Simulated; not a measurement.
# SeBeO4, B3LYP: a self-consistent calculation at fixed positions

Program: an electronic-structure code (development build), plane waves with its own PAW datasets. The cell is a known structure type with other elements put in, then strained and with its atoms displaced. It was generated, and needn't be a real material.

## Input

Lengths are in Å, energies in eV and positions fractional. Keys for the starting density, mixing and convergence are left out.

```yaml
crystal:
  lattice:
    - [0.005014, 4.643716, -0.002128]
    - [4.649375, 0.005014, -0.000827]
    - [2.32783, 2.326, -3.542095]
  atoms:
    - { symbol: Se, position: [0.002283, 0.996437, 0.987062] }
    - { symbol: Be, position: [0.739261, 0.235748, 0.52659] }
    - { symbol: O, position: [0.367054, 0.998095, 0.739345] }
    - { symbol: O, position: [0.980199, 0.090263, 0.275954] }
    - { symbol: O, position: [0.878839, 0.257656, 0.74739] }
    - { symbol: O, position: [0.752371, 0.62973, 0.258732] }
kpoints:
  mp_grid: { grid: [3, 3, 3], shift: [0, 0, 0] }
magnetization:
  spin_polarized: false
scf:
  occupations: { method: fermi_dirac }
hamiltonian:
  pseudopotentials: { kind: paw }
  xc: b3lyp
basis:
  ecutwfc: 420
```

## Result

The hybrid ran on the mesh above. Its free energy and density were then corrected to a 5×5×5 mesh, by adding the change that a BLYP run showed between the two meshes.

- Free energy: -7847.4881 eV per cell, -1307.9147 eV per atom (its zero depends on the PAW datasets)
- Valence electrons: 42
- k-points at the start of the run: 14
- Spin: not polarised

Electrons near each atom are the smooth valence density's integral over a sphere (radii in Å: Se 1.40, Be 1.31, O 0.95). The spheres may overlap, only waves up to 11 Å⁻¹ are summed, and the values aren't ionic charges.

| Atom | Electrons |
|---|---|
| Se 1 | 19.82 |
| Be 2 | 4.96 |
| O 3 | 6.09 |
| O 4 | 5.96 |
| O 5 | 6.06 |
| O 6 | 6.08 |

Long-wave Fourier components of the smooth valence density, as its integral over the cell times exp(-iG·r), in electrons:

| h k l | d, Å | Re | Im |
|---|---|---|---|
| 0 1 1 | 3.887 | 17.1 | 6.39 |
| 0 1 0 | 3.886 | 17.6 | -4.57 |
| 1 0 1 | 3.885 | 17.1 | -5.00 |
| 1 0 0 | 3.882 | 17.3 | 6.10 |
| 0 0 1 | 3.541 | 9.25 | 1.01 |
| 1 1 1 | 3.289 | 12.0 | 1.02 |
| 1 -1 0 | 3.282 | 10.8 | -0.88 |
| 1 1 2 | 2.411 | 9.01 | 12.5 |
| 1 1 0 | 2.409 | 9.83 | -9.93 |
| 1 -1 1 | 2.408 | 8.74 | -10.8 |
| 1 -1 -1 | 2.406 | 8.89 | 9.93 |
| 0 2 1 | 2.325 | 1.24 | 0.54 |
| 2 0 1 | 2.322 | 2.35 | -0.03 |
| 0 1 2 | 2.105 | 4.62 | 4.21 |

This state isn't known to be the ground state.
